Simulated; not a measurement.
# Er12Rh4, PBE: a self-consistent calculation at fixed positions

Program: an electronic-structure code (development build), plane waves with its own PAW datasets. The cell matches entry 1525130 of the Crystallography Open Database, at 1.003 times its volume per atom.

## Input

Lengths are in Å, energies in eV and positions fractional. Keys for the starting density, mixing and convergence are left out.

```yaml
crystal:
  lattice:
    - [7.08124, 0.0, 0.0]
    - [0.0, 9.243145, 0.0]
    - [0.0, 0.0, 6.223484]
  atoms:
    - { symbol: Er, position: [0.18, 0.061, 0.667] }
    - { symbol: Er, position: [0.32, 0.939, 0.167] }
    - { symbol: Er, position: [0.68, 0.439, 0.833] }
    - { symbol: Er, position: [0.82, 0.561, 0.333] }
    - { symbol: Er, position: [0.82, 0.939, 0.333] }
    - { symbol: Er, position: [0.68, 0.061, 0.833] }
    - { symbol: Er, position: [0.32, 0.561, 0.167] }
    - { symbol: Er, position: [0.18, 0.439, 0.667] }
    - { symbol: Er, position: [0.021, 0.25, 0.138] }
    - { symbol: Er, position: [0.479, 0.75, 0.638] }
    - { symbol: Er, position: [0.521, 0.25, 0.362] }
    - { symbol: Er, position: [0.979, 0.75, 0.862] }
    - { symbol: Rh, position: [0.389, 0.25, 0.937] }
    - { symbol: Rh, position: [0.111, 0.75, 0.437] }
    - { symbol: Rh, position: [0.889, 0.25, 0.563] }
    - { symbol: Rh, position: [0.611, 0.75, 0.063] }
kpoints:
  mp_grid: { grid: [3, 2, 3], shift: [0.0, 0.5, 0.0] }
magnetization:
  spin_polarized: false
scf:
  occupations: { method: fermi_dirac }
  lower_state_search: "off"
hamiltonian:
  pseudopotentials: { kind: paw }
  xc: pbe
basis:
  ecutwfc: 420
```

## Result

- Free energy: -170652.1161 eV per cell, -10665.7573 eV per atom (its zero depends on the PAW datasets)
- Energy extrapolated to zero smearing: -170648.8358 eV per cell
- Valence electrons: 332
- k-points at the start of the run: 4
- Spin: not polarised

Electrons near each atom are the smooth valence density's integral over a sphere (radii in Å: Er 1.40, Rh 1.40). The spheres may overlap, only waves up to 11 Å⁻¹ are summed, and the values aren't ionic charges.

| Atom | Electrons |
|---|---|
| Er 1 | 20.09 |
| Er 2 | 20.09 |
| Er 3 | 20.09 |
| Er 4 | 20.09 |
| Er 5 | 20.09 |
| Er 6 | 20.09 |
| Er 7 | 20.09 |
| Er 8 | 20.09 |
| Er 9 | 20.05 |
| Er 10 | 20.05 |
| Er 11 | 20.05 |
| Er 12 | 20.05 |
| Rh 13 | 16.35 |
| Rh 14 | 16.35 |
| Rh 15 | 16.35 |
| Rh 16 | 16.35 |

Long-wave Fourier components of the smooth valence density, as its integral over the cell times exp(-iG·r), in electrons:

| h k l | d, Å | Re | Im |
|---|---|---|---|
| 0 1 1 | 5.162 | 13.9 | 0.00 |
| 0 1 -1 | 5.162 | -13.9 | 0.00 |
| 1 0 1 | 4.675 | -24.0 | 0.00 |
| 1 0 -1 | 4.675 | -24.0 | 0.00 |
| 0 2 0 | 4.622 | -24.2 | 0.00 |
| 1 1 1 | 4.171 | -14.3 | 0.00 |
| 1 1 -1 | 4.171 | -14.3 | 0.00 |
| 1 -1 1 | 4.171 | 14.3 | 0.00 |
| 1 -1 -1 | 4.171 | 14.3 | 0.00 |
| 2 0 0 | 3.541 | -11.2 | 0.00 |
| 2 1 0 | 3.306 | -5.99 | 0.00 |
| 2 -1 0 | 3.306 | 5.99 | 0.00 |
| 1 2 1 | 3.287 | -25.5 | 0.00 |
| 1 2 -1 | 3.287 | -25.5 | 0.00 |

This state isn't known to be the ground state.
